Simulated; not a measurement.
# F4Se4Hg6, PBE: a self-consistent calculation at fixed positions

Program: an electronic-structure code (development build), plane waves with its own PAW datasets. The cell is a known structure type with other elements put in, then strained and with its atoms displaced. It was generated, and needn't be a real material.

## Input

Lengths are in Å, energies in eV and positions fractional. Keys for the starting density, mixing and convergence are left out.

```yaml
crystal:
  lattice:
    - [-4.188909, 4.05129, 4.037197]
    - [4.148765, -4.223529, 4.169292]
    - [4.16221, 4.196831, -4.209436]
  atoms:
    - { symbol: F, position: [0.089438, 0.087699, 0.11093] }
    - { symbol: F, position: [0.503036, 0.013958, 0.433871] }
    - { symbol: F, position: [0.398664, 0.490058, 0.995887] }
    - { symbol: F, position: [0.947122, 0.396686, 0.474068] }
    - { symbol: Se, position: [0.573838, 0.599256, 0.594959] }
    - { symbol: Se, position: [0.486912, 0.989153, 0.930113] }
    - { symbol: Se, position: [0.957667, 0.502785, 0.037041] }
    - { symbol: Se, position: [0.991686, 0.931699, 0.530669] }
    - { symbol: Hg, position: [0.263491, 0.59796, 0.332064] }
    - { symbol: Hg, position: [0.764325, 0.920677, 0.175599] }
    - { symbol: Hg, position: [0.332413, 0.239579, 0.575648] }
    - { symbol: Hg, position: [0.172665, 0.748169, 0.926267] }
    - { symbol: Hg, position: [0.56235, 0.331746, 0.236468] }
    - { symbol: Hg, position: [0.884806, 0.145726, 0.732883] }
kpoints:
  mp_grid: { grid: [3, 3, 3], shift: [0.0, 0.0, 0.0] }
magnetization:
  spin_polarized: false
scf:
  occupations: { method: fermi_dirac, width: 0.0221 }
  lower_state_search: "off"
hamiltonian:
  pseudopotentials: { kind: paw }
  xc: pbe
basis:
  ecutwfc: 420
```

## Result

- Free energy: -107987.4705 eV per cell, -7713.3907 eV per atom (its zero depends on the PAW datasets)
- Energy extrapolated to zero smearing: -107987.4705 eV per cell
- Valence electrons: 212
- k-points at the start of the run: 14
- Spin: not polarised

Electrons near each atom are the smooth valence density's integral over a sphere (radii in Å: F 0.96, Se 1.40, Hg 1.40). The spheres may overlap, only waves up to 11 Å⁻¹ are summed, and the values aren't ionic charges.

| Atom | Electrons |
|---|---|
| F 1 | 6.62 |
| F 2 | 6.64 |
| F 3 | 6.62 |
| F 4 | 6.62 |
| Se 5 | 15.18 |
| Se 6 | 15.33 |
| Se 7 | 15.57 |
| Se 8 | 15.32 |
| Hg 9 | 18.93 |
| Hg 10 | 18.56 |
| Hg 11 | 18.57 |
| Hg 12 | 18.68 |
| Hg 13 | 18.56 |
| Hg 14 | 18.71 |

Long-wave Fourier components of the smooth valence density, as its integral over the cell times exp(-iG·r), in electrons:

| h k l | d, Å | Re | Im |
|---|---|---|---|
| 0 1 -1 | 5.939 | -2.06 | 2.01 |
| 1 -1 0 | 5.872 | -0.47 | 10.1 |
| 1 0 -1 | 5.866 | 4.22 | -9.88 |
| 0 0 1 | 5.833 | -0.92 | -9.38 |
| 0 1 0 | 5.809 | 5.66 | -3.69 |
| 1 0 0 | 5.696 | -2.42 | -7.86 |
| 1 -1 -1 | 4.155 | -38.2 | -3.80 |
| 1 -1 1 | 4.121 | -41.1 | 1.08 |
| 1 1 -1 | 4.100 | -37.1 | 1.32 |
| 1 -2 1 | 3.417 | -12.9 | -24.3 |
| 1 1 -2 | 3.414 | -22.8 | -21.7 |
| 0 1 -2 | 3.413 | 17.0 | 21.9 |
| 1 0 -2 | 3.409 | -19.7 | -19.1 |
| 1 -2 0 | 3.401 | 23.1 | 21.4 |

This state isn't known to be the ground state.
